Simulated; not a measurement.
# Cm2O2, r2SCAN +U with spin-orbit coupling: a self-consistent calculation at fixed positions

Program: an electronic-structure code (development build), plane waves with its own PAW datasets. The cell is strained, with displaced atoms. It was generated, and needn't be a real material.

## Input

Lengths are in Å, energies in eV and positions fractional. Keys for the starting density, mixing and convergence are left out.

```yaml
crystal:
  lattice:
    - [-2.597426, 5.308902, 2.679393]
    - [2.632822, 0.047462, 2.619864]
    - [2.646746, 2.662342, 0.033538]
  atoms:
    - { symbol: Cm, position: [0.002121, 0.990888, 0.985309], spin: 7, spin_axis: [0.705, 0.70915, 0.00893] }
    - { symbol: Cm, position: [0.493646, 0.413958, 0.057052], spin: -7, spin_axis: [0.705, 0.70915, 0.00893] }
    - { symbol: O, position: [0.247213, 0.763781, 0.466423] }
    - { symbol: O, position: [0.728934, 0.194787, 0.561858] }
kpoints:
  mp_grid: { grid: [3, 6, 6], shift: [0.0, 0.5, 0.5] }
magnetization:
  noncollinear: true
  spin_orbit: true
scf:
  occupations: { method: fermi_dirac, width: 0.0692 }
hamiltonian:
  pseudopotentials: { kind: paw_fr }
  xc: r2scan
  hubbard:
    projectors: all-electron-ortho-atomic
    sites: [{ species: Cm, l: f, u_eff: 5.11 }]
basis:
  ecutwfc: 500
```

## Result

- Free energy: -33490.2140 eV per cell, -8372.5535 eV per atom (its zero depends on the PAW datasets)
- Energy extrapolated to zero smearing: -33490.2008 eV per cell
- Valence electrons: 48
- k-points at the start of the run: 108
- Spin: spinor wavefunctions
- Total spin moment of the cell: about (0.2, 0.2, 0.0) μB

Electrons near each atom are the smooth valence density's integral over a sphere (radii in Å: Cm 1.40, O 0.95). The spheres may overlap, only waves up to 11 Å⁻¹ are summed, and the values aren't ionic charges. The spin moments are the program's own, under a smooth weight round each atom that overlaps its neighbours', so an atom can show some of a neighbour's spin and they needn't add up to the total.

| Atom | Electrons | Spin moment (x, y, z), μB |
|---|---|---|
| Cm 1 | 15.27 | 4.43, 4.46, 0.06 |
| Cm 2 | 15.30 | -4.38, -4.41, -0.06 |
| O 3 | 5.63 | 0.00, 0.00, 0.00 |
| O 4 | 5.60 | -0.01, -0.01, 0.00 |

Eigenvalues of the Hubbard occupation matrices (spin and orbital together):

- Cm 1 5f: 0.00 0.00 0.01 0.01 0.01 0.01 0.01 1.00 1.00 1.00 1.00 1.00 1.00 1.00
- Cm 2 5f: 0.01 0.01 0.01 0.01 0.01 0.01 0.02 0.99 1.00 1.00 1.00 1.00 1.00 1.00

Long-wave Fourier components of the smooth valence density, as the integral over the cell of the density times exp(-iG·r), in electrons:

| h k l | d, Å | Re | Im |
|---|---|---|---|
| 1 0 0 | 6.099 | -0.62 | -0.85 |
| 0 1 1 | 3.192 | 0.79 | -0.27 |
| 1 0 1 | 3.175 | -1.80 | 3.97 |
| 0 1 0 | 3.139 | 3.35 | -4.33 |
| 1 1 1 | 3.077 | 10.2 | 2.44 |
| 2 0 0 | 3.049 | 10.5 | -0.85 |
| 0 0 1 | 3.025 | 9.96 | -1.73 |
| 1 -1 0 | 3.004 | 8.97 | -4.76 |
| 2 0 1 | 2.646 | 24.4 | -1.26 |
| 1 -1 -1 | 2.631 | 24.4 | -2.23 |
| 1 1 0 | 2.617 | 22.7 | 6.45 |
| 2 1 1 | 2.448 | 0.45 | -0.96 |
| 1 0 -1 | 2.403 | 3.20 | -3.18 |
| 2 -1 0 | 2.398 | -0.05 | 2.67 |

This state isn't known to be the ground state. An open f shell has many self-consistent states, and a run often ends in a higher one.
